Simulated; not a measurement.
# Ru3B2Ce, PBE: a self-consistent calculation at fixed positions

Program: an electronic-structure code (development build), plane waves with its own PAW datasets. The cell is strained, with displaced atoms. It was generated, and needn't be a real material.

## Input

Lengths are in Å, energies in eV and positions fractional. Keys for the starting density, mixing and convergence are left out.

```yaml
crystal:
  lattice:
    - [5.64587983, 0.04919805, -0.0644978]
    - [-2.78033317, 4.58545689, -0.02045141]
    - [-0.03490373, -0.03293136, 2.96980077]
  atoms:
    - { symbol: Ru, position: [0.48442079, 0.9842079, 0.49056693] }
    - { symbol: Ru, position: [0.51309243, 0.51357951, 0.47890597] }
    - { symbol: Ru, position: [0.98757337, 0.50112429, 0.47048884] }
    - { symbol: B, position: [0.32616261, 0.66274731, 0.98217417] }
    - { symbol: B, position: [0.65168228, 0.31695604, 0.97670949] }
    - { symbol: Ce, position: [0.99797056, 0.98997426, 0.00698886] }
kpoints:
  mp_grid: { grid: [4, 4, 6], shift: [0.0, 0.0, 0.5] }
magnetization:
  spin_polarized: false
scf:
  occupations: { method: fermi_dirac, width: 0.0531 }
  lower_state_search: "off"
hamiltonian:
  pseudopotentials: { kind: paw }
  xc: pbe
basis:
  ecutwfc: 420
```

## Result

- Free energy: -24526.0829 eV per cell, -4087.6805 eV per atom (its zero depends on the PAW datasets)
- Energy extrapolated to zero smearing: -24526.0613 eV per cell
- Valence electrons: 66
- k-points at the start of the run: 48
- Spin: not polarised

Electrons near each atom are the smooth valence density's integral over a sphere (radii in Å: Ru 1.40, B 1.15, Ce 1.40). The spheres may overlap, only waves up to 11 Å⁻¹ are summed, and the values aren't ionic charges.

| Atom | Electrons |
|---|---|
| Ru 1 | 15.74 |
| Ru 2 | 15.60 |
| Ru 3 | 15.56 |
| B 4 | 3.28 |
| B 5 | 3.26 |
| Ce 6 | 9.56 |

Long-wave Fourier components of the smooth valence density, as its integral over the cell times exp(-iG·r), in electrons:

| h k l | d, Å | Re | Im |
|---|---|---|---|
| 1 0 0 | 4.851 | -7.21 | 0.76 |
| 1 -1 0 | 4.776 | -7.20 | -1.48 |
| 0 1 0 | 4.609 | -7.04 | 2.83 |
| 0 0 1 | 2.969 | -21.2 | -3.44 |
| 2 -1 0 | 2.822 | -2.62 | 0.14 |
| 1 1 0 | 2.719 | -2.78 | -3.20 |
| 1 -2 0 | 2.679 | -2.86 | 0.35 |
| 1 0 -1 | 2.568 | 10.3 | -0.29 |
| 1 -1 -1 | 2.530 | 10.2 | -0.12 |
| 0 1 -1 | 2.521 | 9.88 | -3.21 |
| 1 -1 1 | 2.513 | 9.91 | 1.09 |
| 1 0 1 | 2.498 | 10.2 | -0.76 |
| 0 1 1 | 2.471 | 9.97 | 0.41 |
| 2 0 0 | 2.426 | 24.6 | 1.41 |

This state isn't known to be the ground state.
